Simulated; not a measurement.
# MnScCs2F6, r2SCAN: a self-consistent calculation at fixed positions

Program: an electronic-structure code (development build), plane waves with its own PAW datasets. The cell is a known structure type with other elements put in, at an estimated volume. It was generated, and needn't be a real material.

## Input

Lengths are in Å, energies in eV and positions fractional. Keys for the starting density, mixing and convergence are left out.

```yaml
crystal:
  lattice:
    - [0.0, 4.44285483, 4.44285483]
    - [4.44285483, 0.0, 4.44285483]
    - [4.44285483, 4.44285483, 0.0]
  atoms:
    - { symbol: Mn, position: [0.0, 0.0, 0.0] }
    - { symbol: Sc, position: [0.5, 0.5, 0.5] }
    - { symbol: Cs, position: [0.25, 0.25, 0.25] }
    - { symbol: Cs, position: [0.75, 0.75, 0.75] }
    - { symbol: F, position: [0.213, 0.213, 0.787] }
    - { symbol: F, position: [0.787, 0.787, 0.213] }
    - { symbol: F, position: [0.787, 0.213, 0.213] }
    - { symbol: F, position: [0.213, 0.787, 0.787] }
    - { symbol: F, position: [0.213, 0.787, 0.213] }
    - { symbol: F, position: [0.787, 0.213, 0.787] }
kpoints:
  mp_grid: { grid: [4, 4, 4], shift: [0.0, 0.0, 0.0] }
magnetization:
  spin_polarized: false
scf:
  occupations: { method: fermi_dirac }
  lower_state_search: "off"
hamiltonian:
  pseudopotentials: { kind: paw }
  xc: r2scan
basis:
  ecutwfc: 500
```

## Result

- Free energy: -22283.1825 eV per cell, -2228.3183 eV per atom (its zero depends on the PAW datasets)
- Energy extrapolated to zero smearing: -22283.0109 eV per cell
- Valence electrons: 86
- k-points at the start of the run: 8
- Spin: not polarised

Electrons near each atom are the smooth valence density's integral over a sphere (radii in Å: Mn 1.40, Sc 1.40, Cs 1.40, F 0.96). The spheres may overlap, only waves up to 11 Å⁻¹ are summed, and the values aren't ionic charges.

| Atom | Electrons |
|---|---|
| Mn 1 | 15.77 |
| Sc 2 | 9.24 |
| Cs 3 | 6.70 |
| Cs 4 | 6.70 |
| F 5 | 6.75 |
| F 6 | 6.75 |
| F 7 | 6.75 |
| F 8 | 6.75 |
| F 9 | 6.75 |
| F 10 | 6.75 |

Long-wave Fourier components of the smooth valence density, as its integral over the cell times exp(-iG·r), in electrons:

| h k l | d, Å | Re | Im |
|---|---|---|---|
| 0 0 1 | 5.130 | 13.4 | 0.00 |
| 0 1 0 | 5.130 | 13.4 | 0.00 |
| 1 0 0 | 5.130 | 13.4 | 0.00 |
| 1 1 1 | 5.130 | 13.4 | 0.00 |
| 0 1 1 | 4.443 | 24.0 | 0.00 |
| 1 0 1 | 4.443 | 24.0 | 0.00 |
| 1 1 0 | 4.443 | 24.0 | 0.00 |
| 0 1 -1 | 3.142 | 14.8 | 0.00 |
| 1 0 -1 | 3.142 | 14.8 | 0.00 |
| 1 1 2 | 3.142 | 14.8 | 0.00 |
| 1 2 1 | 3.142 | 14.8 | 0.00 |
| 1 -1 0 | 3.142 | 14.8 | 0.00 |
| 2 1 1 | 3.142 | 14.8 | 0.00 |
| 0 1 2 | 2.679 | 1.96 | 0.00 |

This state isn't known to be the ground state.
